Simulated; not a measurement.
# F6PtMnH, a composed functional: a self-consistent calculation at fixed positions

Program: an electronic-structure code (development build), plane waves with its own PAW datasets. The cell is a crystal's, with a point defect. It was generated, and needn't be a real material.

## Input

Lengths are in Å, energies in eV and positions fractional. Keys for the starting density, mixing and convergence are left out.

```yaml
crystal:
  lattice:
    - [5.385763, -0.162426, 0.035878]
    - [-2.833546, 4.321939, -0.015668]
    - [0.127211, -2.824704, 4.906746]
  atoms:
    - { symbol: F, position: [0.226119, 0.939356, 0.782594] }
    - { symbol: F, position: [0.861199, 0.084184, 0.752441] }
    - { symbol: F, position: [0.64532, 0.502283, 0.753988] }
    - { symbol: F, position: [0.740968, 0.102476, 0.231577] }
    - { symbol: F, position: [0.066338, 0.83587, 0.215185] }
    - { symbol: F, position: [0.327161, 0.469022, 0.193238] }
    - { symbol: Pt, position: [0.016724, 0.99756, 0.948385] }
    - { symbol: Mn, position: [0.516737, 0.015485, 0.526524] }
    - { symbol: H, position: [0.749069, 0.672245, 0.478894] }
kpoints:
  mp_grid: { grid: [4, 5, 4], shift: [0.0, 0.0, 0.5] }
magnetization:
  spin_polarized: false
scf:
  occupations: { method: fermi_dirac }
  lower_state_search: "off"
hamiltonian:
  pseudopotentials: { kind: paw }
  xc: { exchange: pbe, correlation: lyp }
basis:
  ecutwfc: 420
```

## Result

- Free energy: -21264.5832 eV per cell, -2362.7315 eV per atom (its zero depends on the PAW datasets)
- Energy extrapolated to zero smearing: -21264.3980 eV per cell
- Valence electrons: 76
- k-points at the start of the run: 40
- Spin: not polarised

Electrons near each atom are the smooth valence density's integral over a sphere (radii in Å: F 0.96, Pt 1.40, Mn 1.40, H 0.66). The spheres may overlap, only waves up to 11 Å⁻¹ are summed, and the values aren't ionic charges.

| Atom | Electrons |
|---|---|
| F 1 | 7.34 |
| F 2 | 6.87 |
| F 3 | 6.77 |
| F 4 | 6.65 |
| F 5 | 6.62 |
| F 6 | 6.80 |
| Pt 7 | 19.49 |
| Mn 8 | 14.27 |
| H 9 | 0.46 |

Long-wave Fourier components of the smooth valence density, as the integral over the cell of the density times exp(-iG·r), in electrons:

| h k l | d, Å | Re | Im |
|---|---|---|---|
| 0 0 1 | 4.908 | 6.25 | 6.69 |
| 1 -1 0 | 4.442 | 6.16 | -3.24 |
| 1 0 0 | 4.243 | 4.89 | 2.41 |
| 0 1 -1 | 4.068 | -0.08 | -7.01 |
| 1 -1 1 | 3.966 | 32.0 | 3.51 |
| 1 0 -1 | 3.766 | 27.9 | -6.47 |
| 0 1 0 | 3.673 | 29.9 | -0.66 |
| 1 -1 -1 | 2.877 | 12.7 | -5.45 |
| 1 0 1 | 2.844 | 15.5 | -4.61 |
| 0 1 -2 | 2.776 | 11.2 | -5.52 |
| 2 -1 0 | 2.688 | 8.86 | -6.62 |
| 1 -2 1 | 2.567 | 5.90 | 3.50 |
| 1 -1 2 | 2.504 | -0.01 | 6.94 |
| 0 0 2 | 2.454 | -10.7 | -1.63 |

This state isn't known to be the ground state. Spin polarisation was switched off, and a magnetic state may lie much lower.
